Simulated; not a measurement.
# C7Sc6Rh2, PBE: a self-consistent calculation at fixed positions

Program: an electronic-structure code (development build), plane waves with its own PAW datasets. The cell is a crystal's, with a point defect. It was generated, and needn't be a real material.

## Input

Lengths are in Å, energies in eV and positions fractional. Keys for the starting density, mixing and convergence are left out.

```yaml
crystal:
  lattice:
    - [5.790637, 0.016574, 0.035291]
    - [2.877184, -6.044152, -0.196285]
    - [1.569979, -0.183281, -5.512007]
  atoms:
    - { symbol: C, position: [0.433025, 0.267517, 0.076104] }
    - { symbol: C, position: [0.729645, 0.736357, 0.100879] }
    - { symbol: C, position: [0.556716, 0.729876, 0.91062] }
    - { symbol: Sc, position: [0.305621, 0.374842, 0.494415] }
    - { symbol: Sc, position: [0.703348, 0.624316, 0.49862] }
    - { symbol: Sc, position: [0.759029, 0.010323, 0.77074] }
    - { symbol: Sc, position: [0.250354, 0.998949, 0.242013] }
    - { symbol: C, position: [0.057233, 0.745335, 0.394414] }
    - { symbol: C, position: [0.215322, 0.738055, 0.582544] }
    - { symbol: C, position: [0.963895, 0.248984, 0.58048] }
    - { symbol: C, position: [0.801573, 0.251307, 0.405432] }
    - { symbol: Rh, position: [0.261605, 0.996432, 0.718328] }
    - { symbol: Rh, position: [0.733578, 0.009957, 0.272193] }
    - { symbol: Sc, position: [0.193634, 0.610651, 0.020302] }
    - { symbol: Sc, position: [0.801437, 0.372273, 0.017485] }
kpoints:
  mp_grid: { grid: [4, 3, 3], shift: [0.5, 0.0, 0.0] }
magnetization:
  spin_polarized: false
scf:
  occupations: { method: fermi_dirac }
  lower_state_search: "off"
hamiltonian:
  pseudopotentials: { kind: paw }
  xc: pbe
basis:
  ecutwfc: 420
```

## Result

- Free energy: -27382.2645 eV per cell, -1825.4843 eV per atom (its zero depends on the PAW datasets)
- Energy extrapolated to zero smearing: -27382.1635 eV per cell
- Valence electrons: 128
- k-points at the start of the run: 18
- Spin: not polarised

Electrons near each atom are the smooth valence density's integral over a sphere (radii in Å: C 1.06, Sc 1.40, Rh 1.40). The spheres may overlap, only waves up to 11 Å⁻¹ are summed, and the values aren't ionic charges.

| Atom | Electrons |
|---|---|
| C 1 | 3.66 |
| C 2 | 3.80 |
| C 3 | 3.77 |
| Sc 4 | 9.75 |
| Sc 5 | 9.82 |
| Sc 6 | 9.74 |
| Sc 7 | 9.78 |
| C 8 | 3.95 |
| C 9 | 3.87 |
| C 10 | 4.00 |
| C 11 | 3.99 |
| Rh 12 | 16.55 |
| Rh 13 | 16.61 |
| Sc 14 | 9.86 |
| Sc 15 | 9.80 |

Long-wave Fourier components of the smooth valence density, as its integral over the cell times exp(-iG·r), in electrons:

| h k l | d, Å | Re | Im |
|---|---|---|---|
| 0 1 0 | 6.042 | 20.3 | 1.56 |
| 0 0 1 | 5.511 | -6.16 | -5.32 |
| 1 0 0 | 5.112 | -0.32 | 2.80 |
| 1 1 0 | 5.018 | 2.12 | -0.34 |
| 1 1 1 | 4.341 | 19.5 | 3.45 |
| 1 0 1 | 4.234 | 11.8 | 3.81 |
| 0 1 1 | 4.220 | -5.69 | 3.49 |
| 0 1 -1 | 3.938 | -2.01 | 0.18 |
| 1 0 -1 | 3.398 | -11.8 | 3.72 |
| 1 -1 0 | 3.304 | -4.37 | 0.52 |
| 1 1 -1 | 3.293 | -10.1 | 0.06 |
| 1 2 0 | 3.228 | 0.84 | -3.95 |
| 1 2 1 | 3.084 | -8.00 | -0.11 |
| 0 2 0 | 3.021 | 18.7 | -2.57 |

This state isn't known to be the ground state.
